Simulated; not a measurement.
# Cr4As2, a composed functional: a self-consistent calculation at fixed positions

Program: an electronic-structure code (development build), plane waves with its own PAW datasets. The cell is strained, with displaced atoms. It was generated, and needn't be a real material.

## Input

Lengths are in Å, energies in eV and positions fractional. Keys for the starting density, mixing and convergence are left out.

```yaml
crystal:
  lattice:
    - [3.682979, 0.026118, -0.006523]
    - [0.026118, 3.684699, 0.018932]
    - [-0.011519, 0.033432, 6.527932]
  atoms:
    - { symbol: Cr, position: [0.015908, 0.983343, 0.001827] }
    - { symbol: Cr, position: [0.495403, 0.498796, 0.00204] }
    - { symbol: Cr, position: [0.506909, 0.016719, 0.676396] }
    - { symbol: Cr, position: [0.001365, 0.516662, 0.331831] }
    - { symbol: As, position: [0.495556, 0.015821, 0.271914] }
    - { symbol: As, position: [0.994198, 0.514171, 0.724705] }
kpoints:
  mp_grid: { grid: [3, 3, 2], shift: [0, 0, 0] }
magnetization:
  spin_polarized: false
scf:
  occupations: { method: fermi_dirac, width: 0.0996 }
hamiltonian:
  pseudopotentials: { kind: paw }
  xc: { preset: r2scan0, exx: 0.159 }
basis:
  ecutwfc: 500
```

## Result

The hybrid ran on the mesh above. Its free energy and density were then corrected to a 5×5×3 mesh, by adding the change that an r2SCAN run showed between the two meshes.

- Free energy: -23248.7613 eV per cell, -3874.7935 eV per atom (its zero depends on the PAW datasets)
- Valence electrons: 86
- k-points at the start of the run: 10
- Spin: not polarised

Electrons near each atom are the smooth valence density's integral over a sphere (radii in Å: Cr 1.40, As 1.40). The spheres may overlap, only waves up to 11 Å⁻¹ are summed, and the values aren't ionic charges.

| Atom | Electrons |
|---|---|
| Cr 1 | 13.62 |
| Cr 2 | 13.62 |
| Cr 3 | 13.27 |
| Cr 4 | 13.27 |
| As 5 | 14.43 |
| As 6 | 14.43 |

Long-wave Fourier components of the smooth valence density, as the integral over the cell of the density times exp(-iG·r), in electrons:

| h k l | d, Å | Re | Im |
|---|---|---|---|
| 0 0 1 | 6.528 | 9.51 | -0.04 |
| 0 1 0 | 3.684 | -0.08 | 0.92 |
| 1 0 0 | 3.683 | -0.04 | -0.91 |
| 0 0 2 | 3.264 | -11.6 | -0.34 |
| 0 1 1 | 3.223 | 0.50 | -2.49 |
| 1 0 -1 | 3.212 | 0.43 | -4.88 |
| 1 0 1 | 3.203 | -1.87 | 1.96 |
| 0 1 -1 | 3.195 | 0.73 | 4.31 |
| 1 1 0 | 2.623 | -18.1 | 3.74 |
| 1 -1 0 | 2.586 | -18.0 | -5.17 |
| 0 1 2 | 2.456 | -1.74 | -7.04 |
| 1 0 -2 | 2.447 | 0.28 | -9.37 |
| 1 0 2 | 2.438 | 1.23 | 6.74 |
| 1 1 1 | 2.438 | 25.7 | -1.11 |

This state isn't known to be the ground state. Spin polarisation was switched off, and a magnetic state may lie much lower.
